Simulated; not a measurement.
# I2O4Sr2Bi2, a composed functional: a self-consistent calculation at fixed positions

Program: an electronic-structure code (development build), plane waves with its own PAW datasets. The cell matches entry 1533335 of the Crystallography Open Database, at 0.987 times its volume per atom.

## Input

Lengths are in Å, energies in eV and positions fractional. Keys for the starting density, mixing and convergence are left out.

```yaml
crystal:
  lattice:
    - [5.847525, 0.0, 0.0]
    - [2.923763, -6.73865, 0.0]
    - [0.0, 0.0, -5.712099]
  atoms:
    - { symbol: I, position: [0.7445, 0.511, 0.75] }
    - { symbol: I, position: [0.2555, 0.489, 0.25] }
    - { symbol: O, position: [0.247, 0.0, 0.0] }
    - { symbol: O, position: [0.753, 0.0, 0.5] }
    - { symbol: O, position: [0.753, 0.0, 0.0] }
    - { symbol: O, position: [0.247, 0.0, 0.5] }
    - { symbol: Sr, position: [0.405, 0.19, 0.75] }
    - { symbol: Sr, position: [0.595, 0.81, 0.25] }
    - { symbol: Bi, position: [0.0739, 0.8522, 0.75] }
    - { symbol: Bi, position: [0.9261, 0.1478, 0.25] }
kpoints:
  mp_grid: { grid: [2, 2, 2], shift: [0, 0, 0] }
magnetization:
  spin_polarized: false
scf:
  occupations: { method: gaussian, width: 0.0127 }
hamiltonian:
  pseudopotentials: { kind: paw }
  xc:
    exchange: pbe
    correlation: pbe
    exx: { coeff: 0.142, omega: 0.237 }
basis:
  ecutwfc: 420
```

## Result

The hybrid ran on the mesh above. Its free energy and density were then corrected to a 4×3×3 mesh, by adding the change that a PBE run showed between the two meshes.

- Free energy: -49197.0411 eV per cell, -4919.7041 eV per atom (its zero depends on the PAW datasets)
- Valence electrons: 108
- k-points at the start of the run: 6
- Spin: not polarised

Electrons near each atom are the smooth valence density's integral over a sphere (radii in Å: I 1.40, O 0.95, Sr 1.40, Bi 1.40). The spheres may overlap, only waves up to 11 Å⁻¹ are summed, and the values aren't ionic charges.

| Atom | Electrons |
|---|---|
| I 1 | 15.16 |
| I 2 | 15.16 |
| O 3 | 5.68 |
| O 4 | 5.68 |
| O 5 | 5.68 |
| O 6 | 5.68 |
| Sr 7 | 8.13 |
| Sr 8 | 8.13 |
| Bi 9 | 12.69 |
| Bi 10 | 12.69 |

Long-wave Fourier components of the smooth valence density, as its integral over the cell times exp(-iG·r), in electrons:

| h k l | d, Å | Re | Im |
|---|---|---|---|
| 0 1 0 | 6.739 | 14.2 | 0.00 |
| 1 0 0 | 5.364 | 8.07 | 0.00 |
| 1 1 0 | 5.364 | 8.07 | 0.00 |
| 0 1 1 | 4.357 | -6.53 | 0.00 |
| 0 1 -1 | 4.357 | 6.53 | 0.00 |
| 1 0 1 | 3.910 | -8.98 | 0.00 |
| 1 0 -1 | 3.910 | 8.98 | 0.00 |
| 1 1 1 | 3.910 | 8.98 | 0.00 |
| 1 1 -1 | 3.910 | -8.98 | 0.00 |
| 1 2 0 | 3.562 | 8.22 | 0.00 |
| 1 -1 0 | 3.562 | 8.22 | 0.00 |
| 0 2 0 | 3.369 | 28.7 | 0.00 |
| 1 2 1 | 3.023 | -45.2 | 0.00 |
| 1 2 -1 | 3.023 | 45.2 | 0.00 |

This state isn't known to be the ground state.
